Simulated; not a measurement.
# Ru2As4, a composed functional: a self-consistent calculation at fixed positions

Program: an electronic-structure code (development build), plane waves with its own PAW datasets. The cell is strained, with displaced atoms. It was generated, and needn't be a real material.

## Input

Lengths are in Å, energies in eV and positions fractional. Keys for the starting density, mixing and convergence are left out.

```yaml
crystal:
  lattice:
    - [5.230956, 0.004989, 0.027294]
    - [0.005683, 6.055771, -0.021795]
    - [0.014927, -0.010463, 2.934599]
  atoms:
    - { symbol: Ru, position: [0.995233, 0.995777, 0.982544] }
    - { symbol: Ru, position: [0.496196, 0.497868, 0.498342] }
    - { symbol: As, position: [0.180871, 0.362661, 0.000798] }
    - { symbol: As, position: [0.833395, 0.624931, 0.991936] }
    - { symbol: As, position: [0.666413, 0.13115, 0.495943] }
    - { symbol: As, position: [0.328659, 0.869093, 0.491291] }
kpoints:
  mp_grid: { grid: [4, 3, 6], shift: [0.5, 0.0, 0.5] }
magnetization:
  spin_polarized: false
scf:
  occupations: { method: fermi_dirac }
  lower_state_search: "off"
hamiltonian:
  pseudopotentials: { kind: paw }
  xc: { exchange: { pbe: 0.67, slater: 0.33 }, correlation: vwn5 }
basis:
  ecutwfc: 420
```

## Result

- Free energy: -31161.1600 eV per cell, -5193.5267 eV per atom (its zero depends on the PAW datasets)
- Energy extrapolated to zero smearing: -31161.1573 eV per cell
- Valence electrons: 92
- k-points at the start of the run: 36
- Spin: not polarised

Electrons near each atom are the smooth valence density's integral over a sphere (radii in Å: Ru 1.40, As 1.40). The spheres may overlap, only waves up to 11 Å⁻¹ are summed, and the values aren't ionic charges.

| Atom | Electrons |
|---|---|
| Ru 1 | 15.72 |
| Ru 2 | 15.78 |
| As 3 | 14.57 |
| As 4 | 14.49 |
| As 5 | 14.55 |
| As 6 | 14.53 |

Long-wave Fourier components of the smooth valence density, as its integral over the cell times exp(-iG·r), in electrons:

| h k l | d, Å | Re | Im |
|---|---|---|---|
| 0 1 0 | 6.056 | 0.02 | -0.53 |
| 1 0 0 | 5.231 | -0.70 | -0.65 |
| 1 1 0 | 3.962 | 8.41 | 1.36 |
| 1 -1 0 | 3.955 | 8.91 | -0.85 |
| 0 2 0 | 3.028 | 16.4 | 0.68 |
| 0 0 1 | 2.934 | -0.06 | 0.61 |
| 0 1 -1 | 2.648 | -7.75 | -0.36 |
| 0 1 1 | 2.633 | -8.14 | 0.09 |
| 1 2 0 | 2.623 | 32.0 | 0.99 |
| 1 -2 0 | 2.618 | -31.8 | 1.63 |
| 2 0 0 | 2.615 | -3.22 | 1.55 |
| 1 0 1 | 2.571 | 33.1 | 1.76 |
| 1 0 -1 | 2.548 | 34.2 | -1.36 |
| 2 1 0 | 2.403 | -20.3 | -0.15 |

This state isn't known to be the ground state.
